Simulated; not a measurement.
# Cr2F6, r2SCAN: a self-consistent calculation at fixed positions

Program: an electronic-structure code (development build), plane waves with its own PAW datasets. The cell matches entry 2102654 of the Crystallography Open Database, at 1.043 times its volume per atom.

## Input

Lengths are in Å, energies in eV and positions fractional. Keys for the starting density, mixing and convergence are left out.

```yaml
crystal:
  lattice:
    - [2.46379409, 1.42247311, 4.47295776]
    - [-2.46379409, 1.42247311, 4.47295776]
    - [0.0, -2.84494623, 4.47295776]
  atoms:
    - { symbol: Cr, position: [0.0, 0.0, 0.0] }
    - { symbol: Cr, position: [0.5, 0.5, 0.5] }
    - { symbol: F, position: [0.8838, 0.6162, 0.25] }
    - { symbol: F, position: [0.25, 0.8838, 0.6162] }
    - { symbol: F, position: [0.6162, 0.25, 0.8838] }
    - { symbol: F, position: [0.1162, 0.3838, 0.75] }
    - { symbol: F, position: [0.75, 0.1162, 0.3838] }
    - { symbol: F, position: [0.3838, 0.75, 0.1162] }
kpoints:
  mp_grid: { grid: [5, 5, 5], shift: [0.5, 0.5, 0.5] }
magnetization:
  spin_polarized: true
scf:
  occupations: { method: gaussian, width: 0.026 }
hamiltonian:
  pseudopotentials: { kind: paw }
  xc: r2scan
basis:
  ecutwfc: 500
```

## Result

- Free energy: -11631.3703 eV per cell, -1453.9213 eV per atom (its zero depends on the PAW datasets)
- Energy extrapolated to zero smearing: -11631.3703 eV per cell
- Valence electrons: 70
- k-points at the start of the run: 63 (the crystal's symmetry wasn't imposed)
- Spin: collinear
- Total spin moment of the cell: about 0.0 μB

Electrons near each atom are the smooth valence density's integral over a sphere (radii in Å: Cr 1.40, F 0.96). The spheres may overlap, only waves up to 11 Å⁻¹ are summed, and the values aren't ionic charges. The spin moments are the program's own, from other spheres that don't overlap.

| Atom | Electrons | Spin moment, μB |
|---|---|---|
| Cr 1 | 14.02 | -2.40 |
| Cr 2 | 14.02 | 2.40 |
| F 3 | 6.78 | 0.00 |
| F 4 | 6.78 | 0.00 |
| F 5 | 6.78 | 0.00 |
| F 6 | 6.78 | 0.00 |
| F 7 | 6.78 | 0.00 |
| F 8 | 6.78 | 0.00 |

Long-wave Fourier components of the smooth valence density, as its integral over the cell times exp(-iG·r), in electrons:

| h k l | d, Å | Re | Im |
|---|---|---|---|
| 1 1 0 | 3.601 | 24.1 | 0.00 |
| 0 1 1 | 3.601 | 24.1 | 0.00 |
| 1 0 1 | 3.601 | 24.1 | 0.00 |
| 1 1 2 | 2.637 | 13.4 | 0.00 |
| 1 2 1 | 2.637 | 13.4 | 0.00 |
| 2 1 1 | 2.637 | 13.4 | 0.00 |
| 0 1 -1 | 2.464 | 2.09 | 0.00 |
| 1 0 -1 | 2.464 | 2.09 | 0.00 |
| 1 -1 0 | 2.464 | 2.09 | 0.00 |
| 2 2 2 | 2.236 | -12.0 | 0.00 |
| 0 1 2 | 2.158 | 21.5 | 0.00 |
| 1 0 2 | 2.158 | -21.5 | 0.00 |
| 1 2 0 | 2.158 | 21.5 | 0.00 |
| 2 1 0 | 2.158 | -21.5 | 0.00 |

This state isn't known to be the ground state.
